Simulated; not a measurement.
# N3C2, a composed functional: a self-consistent calculation at fixed positions

Program: an electronic-structure code (development build), plane waves with its own PAW datasets. The system is an isolated atom, molecule or cluster in a periodic box.

## Input

Lengths are in Å, energies in eV and positions fractional. Keys for the starting density, mixing and convergence are left out.

```yaml
crystal:
  lattice:
    - [12.529588, 0.0, 0.0]
    - [0.0, 12.529588, 0.0]
    - [0.0, 0.0, 12.529588]
  atoms:
    - { symbol: "N", position: [0.5, 0.5, 0.5] }
    - { symbol: C, position: [0.592224519, 0.5, 0.563978964] }
    - { symbol: "N", position: [0.668293091, 0.5, 0.616750053] }
    - { symbol: C, position: [0.407775481, 0.5, 0.563978964] }
    - { symbol: "N", position: [0.331706909, 0.5, 0.616750053] }
kpoints:
  mp_grid: { grid: [1, 1, 1], shift: [0.0, 0.0, 0.0] }
magnetization:
  spin_polarized: false
scf:
  occupations: { method: fermi_dirac }
  lower_state_search: "off"
hamiltonian:
  pseudopotentials: { kind: paw }
  xc:
    exchange: { pbe: { weight: 1.0, kappa: 0.69, mu: 0.2667 } }
    correlation: { pbe: { weight: 1.0, beta: 0.0572 } }
basis:
  ecutwfc: 420
```

## Result

- Free energy: -1660.7008 eV per cell, -332.1402 eV per atom (its zero depends on the PAW datasets)
- Energy extrapolated to zero smearing: -1660.6315 eV per cell
- Valence electrons: 23
- k-points at the start of the run: 1
- Spin: not polarised

Electrons near each atom are the smooth valence density's integral over a sphere (radii in Å: N 1.02, C 1.06). The spheres may overlap, only waves up to 11 Å⁻¹ are summed, and the values aren't ionic charges.

| Atom | Electrons |
|---|---|
| N 1 | 5.13 |
| C 2 | 4.96 |
| N 3 | 5.19 |
| C 4 | 4.96 |
| N 5 | 5.19 |

Long-wave Fourier components of the smooth valence density, as its integral over the cell times exp(-iG·r), in electrons:

| h k l | d, Å | Re | Im |
|---|---|---|---|
| 0 0 1 | 12.530 | -19.1 | 9.62 |
| 0 1 0 | 12.530 | -22.3 | 0.00 |
| 1 0 0 | 12.530 | -15.9 | 0.00 |
| 0 1 1 | 8.860 | 18.6 | -9.35 |
| 0 1 -1 | 8.860 | 18.6 | 9.35 |
| 1 0 1 | 8.860 | 13.7 | -5.47 |
| 1 0 -1 | 8.860 | 13.7 | 5.47 |
| 1 1 0 | 8.860 | 15.5 | 0.00 |
| 1 -1 0 | 8.860 | 15.5 | 0.00 |
| 1 1 1 | 7.234 | -13.4 | 5.32 |
| 1 1 -1 | 7.234 | -13.4 | -5.32 |
| 1 -1 1 | 7.234 | -13.4 | 5.32 |
| 1 -1 -1 | 7.234 | -13.4 | -5.32 |
| 0 0 2 | 6.265 | 9.97 | -14.0 |

This state isn't known to be the ground state.
